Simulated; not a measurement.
# Yb2P2S6, r2SCAN +U: a self-consistent calculation at fixed positions

Program: an electronic-structure code (development build), plane waves with its own PAW datasets. The cell is a known structure type with other elements put in, at an estimated volume. It was generated, and needn't be a real material.

## Input

Lengths are in Å, energies in eV and positions fractional. Keys for the starting density, mixing and convergence are left out.

```yaml
crystal:
  lattice:
    - [5.79457336, 3.652756, 0.0]
    - [5.79457336, -3.652756, 0.0]
    - [3.95749862, 0.0, -5.53354722]
  atoms:
    - { symbol: Yb, position: [0.2407, 0.7593, 0.0], spin: 0.06 }
    - { symbol: Yb, position: [0.7593, 0.2407, 0.0], spin: 0.06 }
    - { symbol: P, position: [0.1539, 0.1539, 0.4194] }
    - { symbol: P, position: [0.8461, 0.8461, 0.5806] }
    - { symbol: S, position: [0.7788, 0.2212, 0.5] }
    - { symbol: S, position: [0.2212, 0.7788, 0.5] }
    - { symbol: S, position: [0.1978, 0.1978, 0.6739] }
    - { symbol: S, position: [0.8022, 0.8022, 0.3261] }
    - { symbol: S, position: [0.3192, 0.3192, 0.0615] }
    - { symbol: S, position: [0.6808, 0.6808, 0.9385] }
kpoints:
  mp_grid: { grid: [3, 3, 3], shift: [0.5, 0.5, 0.0] }
magnetization:
  spin_polarized: true
scf:
  occupations: { method: gaussian, width: 0.0212 }
  lower_state_search: "off"
hamiltonian:
  pseudopotentials: { kind: paw }
  xc: r2scan
  hubbard:
    projectors: all-electron-ortho-atomic
    sites: [{ species: Yb, l: f, u: 5.16, j: 1.0 }]
basis:
  ecutwfc: 500
```

## Result

- Free energy: -34572.0069 eV per cell, -3457.2007 eV per atom (its zero depends on the PAW datasets)
- Valence electrons: 94
- Spin: collinear
- Total spin moment of the cell: about 0.4 μB

Electrons near each atom are the smooth valence density's integral over a sphere (radii in Å: Yb 1.40, P 1.39, S 1.32). The spheres may overlap, only waves up to 11 Å⁻¹ are summed, and the values aren't ionic charges. The spin moments are the program's own, from other spheres that don't overlap.

| Atom | Electrons | Spin moment, μB |
|---|---|---|
| Yb 1 | 22.17 | 0.01 |
| Yb 2 | 22.17 | 0.01 |
| P 3 | 5.17 | 0.04 |
| P 4 | 5.17 | 0.04 |
| S 5 | 5.39 | 0.07 |
| S 6 | 5.39 | 0.07 |
| S 7 | 5.51 | 0.01 |
| S 8 | 5.51 | 0.01 |
| S 9 | 5.55 | 0.00 |
| S 10 | 5.55 | 0.00 |

Long-wave Fourier components of the smooth valence density, as its integral over the cell times exp(-iG·r), in electrons:

| h k l | d, Å | Re | Im |
|---|---|---|---|
| 0 1 0 | 5.774 | 7.34 | 0.00 |
| 1 0 0 | 5.774 | 7.34 | 0.00 |
| 0 0 1 | 5.534 | 30.7 | 0.00 |
| 1 1 1 | 5.499 | 37.0 | 0.00 |
| 0 1 1 | 4.979 | -5.44 | 0.00 |
| 1 0 1 | 4.979 | -5.44 | 0.00 |
| 1 1 0 | 4.713 | 34.0 | 0.00 |
| 1 -1 0 | 3.653 | -24.2 | 0.00 |
| 0 1 -1 | 3.431 | -6.26 | 0.00 |
| 1 0 -1 | 3.431 | -6.26 | 0.00 |
| 1 2 1 | 3.415 | 9.75 | 0.00 |
| 2 1 1 | 3.415 | 9.75 | 0.00 |
| 1 1 2 | 3.401 | 44.6 | 0.00 |
| 1 -1 1 | 3.049 | -28.7 | 0.00 |

This state isn't known to be the ground state.
